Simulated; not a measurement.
# K4O6Te2, PBE: a self-consistent calculation at fixed positions

Program: an electronic-structure code (development build), plane waves with its own PAW datasets. The cell matches entry 2107217 of the Crystallography Open Database, at 0.979 times its volume per atom.

## Input

Lengths are in Å, energies in eV and positions fractional. Keys for the starting density, mixing and convergence are left out.

```yaml
crystal:
  lattice:
    - [3.117409, 5.399507, 0.0]
    - [-3.117409, 5.399507, 0.0]
    - [0.0, 0.0, 7.019259]
  atoms:
    - { symbol: K, position: [0.0, 0.0, 0.0] }
    - { symbol: O, position: [0.269, 0.1126, 0.2595] }
    - { symbol: O, position: [0.6184, 0.269, 0.2595] }
    - { symbol: O, position: [0.1126, 0.6184, 0.2595] }
    - { symbol: O, position: [0.731, 0.8874, 0.7405] }
    - { symbol: O, position: [0.3816, 0.731, 0.7405] }
    - { symbol: O, position: [0.8874, 0.3816, 0.7405] }
    - { symbol: K, position: [0.3333, 0.3334, 0.6246] }
    - { symbol: K, position: [0.6667, 0.6666, 0.3754] }
    - { symbol: Te, position: [0.3333, 0.3334, 0.14428] }
    - { symbol: Te, position: [0.6667, 0.6666, 0.85572] }
    - { symbol: K, position: [0.0, 0.0, 0.5] }
kpoints:
  mp_grid: { grid: [4, 4, 3], shift: [0.0, 0.0, 0.5] }
magnetization:
  spin_polarized: false
scf:
  occupations: { method: fermi_dirac }
  lower_state_search: "off"
hamiltonian:
  pseudopotentials: { kind: paw }
  xc: pbe
basis:
  ecutwfc: 420
```

## Result

- Free energy: -23518.1942 eV per cell, -1959.8495 eV per atom (its zero depends on the PAW datasets)
- Energy extrapolated to zero smearing: -23518.1942 eV per cell
- Valence electrons: 104
- k-points at the start of the run: 26
- Spin: not polarised

Electrons near each atom are the smooth valence density's integral over a sphere (radii in Å: K 1.40, O 0.95, Te 1.40). The spheres may overlap, only waves up to 11 Å⁻¹ are summed, and the values aren't ionic charges.

| Atom | Electrons |
|---|---|
| K 1 | 7.87 |
| O 2 | 5.75 |
| O 3 | 5.75 |
| O 4 | 5.75 |
| O 5 | 5.75 |
| O 6 | 5.75 |
| O 7 | 5.75 |
| K 8 | 7.85 |
| K 9 | 7.85 |
| Te 10 | 15.33 |
| Te 11 | 15.33 |
| K 12 | 7.87 |

Long-wave Fourier components of the smooth valence density, as its integral over the cell times exp(-iG·r), in electrons:

| h k l | d, Å | Re | Im |
|---|---|---|---|
| 0 0 1 | 7.019 | 4.16 | 0.00 |
| 0 1 0 | 5.399 | -6.79 | 0.00 |
| 1 0 0 | 5.399 | -6.77 | 0.00 |
| 1 1 0 | 5.399 | -6.77 | 0.00 |
| 0 1 1 | 4.280 | -20.8 | 0.00 |
| 0 1 -1 | 4.280 | 15.7 | 0.00 |
| 1 0 1 | 4.280 | -20.8 | 0.00 |
| 1 0 -1 | 4.280 | 15.7 | 0.00 |
| 1 1 1 | 4.280 | 15.7 | 0.00 |
| 1 1 -1 | 4.280 | -20.8 | 0.00 |
| 0 0 2 | 3.510 | -22.9 | 0.00 |
| 1 -1 0 | 3.117 | 30.5 | 0.00 |
| 1 2 0 | 3.117 | 30.5 | 0.00 |
| 2 1 0 | 3.117 | 30.5 | 0.00 |

This state isn't known to be the ground state.
